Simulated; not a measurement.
# ZrPd3, PBE: a self-consistent calculation at fixed positions

Program: an electronic-structure code (development build), plane waves with its own PAW datasets. The cell is a known structure type with other elements put in, at an estimated volume. It was generated, and needn't be a real material.

## Input

Lengths are in Å, energies in eV and positions fractional. Keys for the starting density, mixing and convergence are left out.

```yaml
crystal:
  lattice:
    - [3.9284446, 0.0, 0.0]
    - [0.0, 3.9284446, 0.0]
    - [0.0, 0.0, 3.9284446]
  atoms:
    - { symbol: Zr, position: [0.0, 0.0, 0.0] }
    - { symbol: Pd, position: [0.0, 0.5, 0.5], spin: 1, spin_axis: [0.07403, -0.84882, -0.52347] }
    - { symbol: Pd, position: [0.5, 0.0, 0.5], spin: 1, spin_axis: [-0.21921, -0.90869, 0.35528] }
    - { symbol: Pd, position: [0.5, 0.5, 0.0], spin: 1, spin_axis: [-0.21924, 0.1013, 0.9704] }
kpoints:
  mp_grid: { grid: [5, 5, 5], shift: [0.0, 0.0, 0.0] }
magnetization:
  noncollinear: true
  spin_orbit: false
scf:
  occupations: { method: fermi_dirac }
hamiltonian:
  pseudopotentials: { kind: paw }
  xc: pbe
basis:
  ecutwfc: 420
```

## Result

- Free energy: -25105.3963 eV per cell, -6276.3491 eV per atom (its zero depends on the PAW datasets)
- Energy extrapolated to zero smearing: -25105.3808 eV per cell
- Valence electrons: 66
- k-points at the start of the run: 27
- Spin: spinor wavefunctions, with every site's spin moment under 0.01 μB

Electrons near each atom are the smooth valence density's integral over a sphere (radii in Å: Zr 1.40, Pd 1.40). The spheres may overlap, only waves up to 11 Å⁻¹ are summed, and the values aren't ionic charges.

| Atom | Electrons |
|---|---|
| Zr 1 | 10.20 |
| Pd 2 | 17.55 |
| Pd 3 | 17.55 |
| Pd 4 | 17.55 |

Long-wave Fourier components of the smooth valence density, as the integral over the cell of the density times exp(-iG·r), in electrons:

| h k l | d, Å | Re | Im |
|---|---|---|---|
| 0 0 1 | 3.928 | -6.20 | 0.00 |
| 0 1 0 | 3.928 | -6.20 | 0.00 |
| 1 0 0 | 3.928 | -6.20 | 0.00 |
| 0 1 1 | 2.778 | -5.55 | 0.00 |
| 0 1 -1 | 2.778 | -5.55 | 0.00 |
| 1 0 1 | 2.778 | -5.55 | 0.00 |
| 1 0 -1 | 2.778 | -5.55 | 0.00 |
| 1 1 0 | 2.778 | -5.55 | 0.00 |
| 1 -1 0 | 2.778 | -5.55 | 0.00 |
| 1 1 1 | 2.268 | 30.2 | 0.00 |
| 1 1 -1 | 2.268 | 30.2 | 0.00 |
| 1 -1 1 | 2.268 | 30.2 | 0.00 |
| 1 -1 -1 | 2.268 | 30.2 | 0.00 |
| 0 0 2 | 1.964 | 24.5 | 0.00 |

This state isn't known to be the ground state.
